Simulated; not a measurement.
# Na2Sc2O4, r2SCAN: a self-consistent calculation at fixed positions

Program: an electronic-structure code (development build), plane waves with its own PAW datasets. The cell is a known structure type with other elements put in, at an estimated volume, with no exact symmetry. It was generated, and needn't be a real material.

## Input

Lengths are in Å, energies in eV and positions fractional. Keys for the starting density, mixing and convergence are left out.

```yaml
crystal:
  lattice:
    - [4.48638419, 2.64111116, -0.16225227]
    - [-1.54247742, 2.72254469, -0.0388486]
    - [-0.08218615, -1.93931862, 5.39874037]
  atoms:
    - { symbol: Na, position: [0.243599, 0.735638, 0.482769] }
    - { symbol: Na, position: [0.72071, 0.372147, 0.480586] }
    - { symbol: Sc, position: [0.994069, 0.037864, 0.971702] }
    - { symbol: Sc, position: [0.491359, 0.524743, 0.072413] }
    - { symbol: O, position: [0.092023, 0.35156, 0.770563] }
    - { symbol: O, position: [0.661095, 0.825402, 0.79103] }
    - { symbol: O, position: [0.361892, 0.095149, 0.228062] }
    - { symbol: O, position: [0.844341, 0.679597, 0.192388] }
kpoints:
  mp_grid: { grid: [4, 6, 4], shift: [0.0, 0.0, 0.5] }
magnetization:
  spin_polarized: false
scf:
  occupations: { method: fermi_dirac }
  lower_state_search: "off"
hamiltonian:
  pseudopotentials: { kind: paw }
  xc: r2scan
basis:
  ecutwfc: 500
```

## Result

- Free energy: -9543.8279 eV per cell, -1192.9785 eV per atom (its zero depends on the PAW datasets)
- Energy extrapolated to zero smearing: -9543.8279 eV per cell
- Valence electrons: 64
- k-points at the start of the run: 48
- Spin: not polarised

Electrons near each atom are the smooth valence density's integral over a sphere (radii in Å: Na 1.40, Sc 1.40, O 0.95). The spheres may overlap, only waves up to 11 Å⁻¹ are summed, and the values aren't ionic charges.

| Atom | Electrons |
|---|---|
| Na 1 | 8.57 |
| Na 2 | 8.90 |
| Sc 3 | 10.71 |
| Sc 4 | 10.53 |
| O 5 | 5.79 |
| O 6 | 5.78 |
| O 7 | 5.89 |
| O 8 | 5.83 |

Long-wave Fourier components of the smooth valence density, as the integral over the cell of the density times exp(-iG·r), in electrons:

| h k l | d, Å | Re | Im |
|---|---|---|---|
| 0 0 1 | 5.343 | 5.79 | -3.80 |
| 1 0 0 | 5.083 | 0.15 | 1.86 |
| 1 0 -1 | 4.164 | 3.72 | -5.43 |
| 1 0 1 | 3.337 | 0.60 | 8.13 |
| 0 1 -1 | 3.022 | 3.80 | -2.61 |
| 0 1 0 | 2.983 | -4.10 | 3.27 |
| 1 1 -1 | 2.684 | -5.44 | 3.66 |
| 0 0 2 | 2.672 | 6.20 | -0.46 |
| 1 -1 0 | 2.631 | 4.60 | -2.13 |
| 1 0 -2 | 2.611 | 0.62 | -5.79 |
| 2 0 0 | 2.541 | -3.51 | -1.31 |
| 1 -1 1 | 2.518 | 5.85 | 6.74 |
| 1 1 0 | 2.518 | 6.30 | -6.42 |
| 2 0 -1 | 2.518 | 6.64 | 2.14 |

This state isn't known to be the ground state.
